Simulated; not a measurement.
# Pd2Cl4, a composed functional: a self-consistent calculation at fixed positions

Program: an electronic-structure code (development build), plane waves with its own PAW datasets. The cell matches entry 1010447 of the Crystallography Open Database, at 1.020 times its volume per atom.

## Input

Lengths are in Å, energies in eV and positions fractional. Keys for the starting density, mixing and convergence are left out.

```yaml
crystal:
  lattice:
    - [3.835598, 0.0, 0.0]
    - [0.0, 3.362441, 0.0]
    - [0.0, 0.0, 11.073906]
  atoms:
    - { symbol: Pd, position: [0.0, 0.5, 0.0] }
    - { symbol: Pd, position: [0.5, 0.0, 0.5] }
    - { symbol: Cl, position: [0.173, 0.0, 0.132] }
    - { symbol: Cl, position: [0.327, 0.5, 0.632] }
    - { symbol: Cl, position: [0.673, 0.5, 0.368] }
    - { symbol: Cl, position: [0.827, 0.0, 0.868] }
kpoints:
  mp_grid: { grid: [3, 4, 1], shift: [0, 0, 0] }
magnetization:
  spin_polarized: false
scf:
  occupations: { method: cold, width: 0.0384 }
hamiltonian:
  pseudopotentials: { kind: paw }
  xc:
    exchange: pbe
    correlation: pbe
    exx: { coeff: 0.456, omega: 0.237 }
basis:
  ecutwfc: 420
```

## Result

The hybrid ran on the mesh above. Its free energy and density were then corrected to a 5×5×2 mesh, by adding the change that a PBE run showed between the two meshes.

- Free energy: -18281.8666 eV per cell, -3046.9778 eV per atom (its zero depends on the PAW datasets)
- Valence electrons: 64
- k-points at the start of the run: 6
- Spin: not polarised

Electrons near each atom are the smooth valence density's integral over a sphere (radii in Å: Pd 1.40, Cl 1.28). The spheres may overlap, only waves up to 11 Å⁻¹ are summed, and the values aren't ionic charges.

| Atom | Electrons |
|---|---|
| Pd 1 | 17.33 |
| Pd 2 | 17.33 |
| Cl 3 | 6.29 |
| Cl 4 | 6.29 |
| Cl 5 | 6.29 |
| Cl 6 | 6.29 |

Long-wave Fourier components of the smooth valence density, as its integral over the cell times exp(-iG·r), in electrons:

| h k l | d, Å | Re | Im |
|---|---|---|---|
| 0 0 2 | 5.537 | 29.1 | 0.00 |
| 1 0 1 | 3.624 | 31.6 | 0.00 |
| 1 0 -1 | 3.624 | 31.6 | 0.00 |
| 0 1 1 | 3.217 | -14.0 | 0.00 |
| 0 1 -1 | 3.217 | -14.0 | 0.00 |
| 1 0 2 | 3.153 | -12.9 | 0.00 |
| 1 0 -2 | 3.153 | 12.9 | 0.00 |
| 0 0 4 | 2.768 | 9.63 | 0.00 |
| 1 0 3 | 2.660 | 16.6 | 0.00 |
| 1 0 -3 | 2.660 | 16.6 | 0.00 |
| 1 1 0 | 2.528 | -15.1 | 0.00 |
| 1 -1 0 | 2.528 | -15.1 | 0.00 |
| 0 1 3 | 2.486 | -27.7 | 0.00 |
| 0 1 -3 | 2.486 | -27.7 | 0.00 |

This state isn't known to be the ground state.
